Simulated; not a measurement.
# Se6Tl6B2, a composed functional: a self-consistent calculation at fixed positions

Program: an electronic-structure code (development build), plane waves with its own PAW datasets. The cell is strained, with displaced atoms. It was generated, and needn't be a real material.

## Input

Lengths are in Å, energies in eV and positions fractional. Keys for the starting density, mixing and convergence are left out.

```yaml
crystal:
  lattice:
    - [5.636585, 0.039421, 0.043066]
    - [0.071771, 10.628162, 0.363753]
    - [-0.866924, 0.238206, 6.809715]
  atoms:
    - { symbol: Se, position: [0.696296, 0.254606, 0.465595] }
    - { symbol: Se, position: [0.313127, 0.752303, 0.541563] }
    - { symbol: Se, position: [0.265745, 0.089215, 0.161001] }
    - { symbol: Se, position: [0.7601, 0.573928, 0.826239] }
    - { symbol: Se, position: [0.724942, 0.915978, 0.825668] }
    - { symbol: Se, position: [0.253713, 0.425386, 0.158144] }
    - { symbol: Tl, position: [0.747175, 0.555935, 0.341229] }
    - { symbol: Tl, position: [0.263863, 0.070196, 0.658743] }
    - { symbol: Tl, position: [0.275104, 0.45757, 0.668165] }
    - { symbol: Tl, position: [0.739901, 0.942983, 0.319625] }
    - { symbol: Tl, position: [0.802235, 0.24662, 0.96991] }
    - { symbol: Tl, position: [0.197539, 0.736679, 0.008843] }
    - { symbol: B, position: [0.398907, 0.252008, 0.249852] }
    - { symbol: B, position: [0.596039, 0.747482, 0.759477] }
kpoints:
  mp_grid: { grid: [3, 2, 3], shift: [0.0, 0.0, 0.0] }
magnetization:
  spin_polarized: false
scf:
  occupations: { method: fermi_dirac }
  lower_state_search: "off"
hamiltonian:
  pseudopotentials: { kind: paw }
  xc: { exchange: r2scan, correlation: pbe }
basis:
  ecutwfc: 500
```

## Result

- Free energy: -101924.2894 eV per cell, -7280.3064 eV per atom (its zero depends on the PAW datasets)
- Energy extrapolated to zero smearing: -101924.2892 eV per cell
- Valence electrons: 180
- k-points at the start of the run: 10
- Spin: not polarised

Electrons near each atom are the smooth valence density's integral over a sphere (radii in Å: Se 1.40, Tl 1.40, B 1.15). The spheres may overlap, only waves up to 11 Å⁻¹ are summed, and the values aren't ionic charges.

| Atom | Electrons |
|---|---|
| Se 1 | 15.03 |
| Se 2 | 15.06 |
| Se 3 | 15.11 |
| Se 4 | 15.09 |
| Se 5 | 15.10 |
| Se 6 | 15.08 |
| Tl 7 | 11.12 |
| Tl 8 | 11.13 |
| Tl 9 | 11.14 |
| Tl 10 | 11.12 |
| Tl 11 | 11.12 |
| Tl 12 | 11.12 |
| B 13 | 2.69 |
| B 14 | 2.73 |

Long-wave Fourier components of the smooth valence density, as its integral over the cell times exp(-iG·r), in electrons:

| h k l | d, Å | Re | Im |
|---|---|---|---|
| 0 1 0 | 10.608 | -3.02 | -0.48 |
| 0 0 1 | 6.804 | 0.57 | 3.06 |
| 0 1 1 | 5.918 | -20.4 | -1.80 |
| 1 0 0 | 5.596 | -13.6 | 0.25 |
| 0 1 -1 | 5.553 | 19.8 | 0.53 |
| 0 2 0 | 5.304 | 7.88 | -3.86 |
| 1 1 0 | 4.995 | -1.55 | 0.94 |
| 1 -1 0 | 4.905 | -5.01 | 1.17 |
| 1 0 -1 | 4.600 | 27.4 | -0.99 |
| 0 2 1 | 4.332 | 7.73 | -1.71 |
| 1 -1 -1 | 4.266 | 16.5 | 4.66 |
| 1 1 -1 | 4.176 | -21.8 | 2.23 |
| 1 0 1 | 4.089 | 2.58 | -2.99 |
| 0 2 -1 | 4.048 | 6.93 | -0.09 |

This state isn't known to be the ground state.
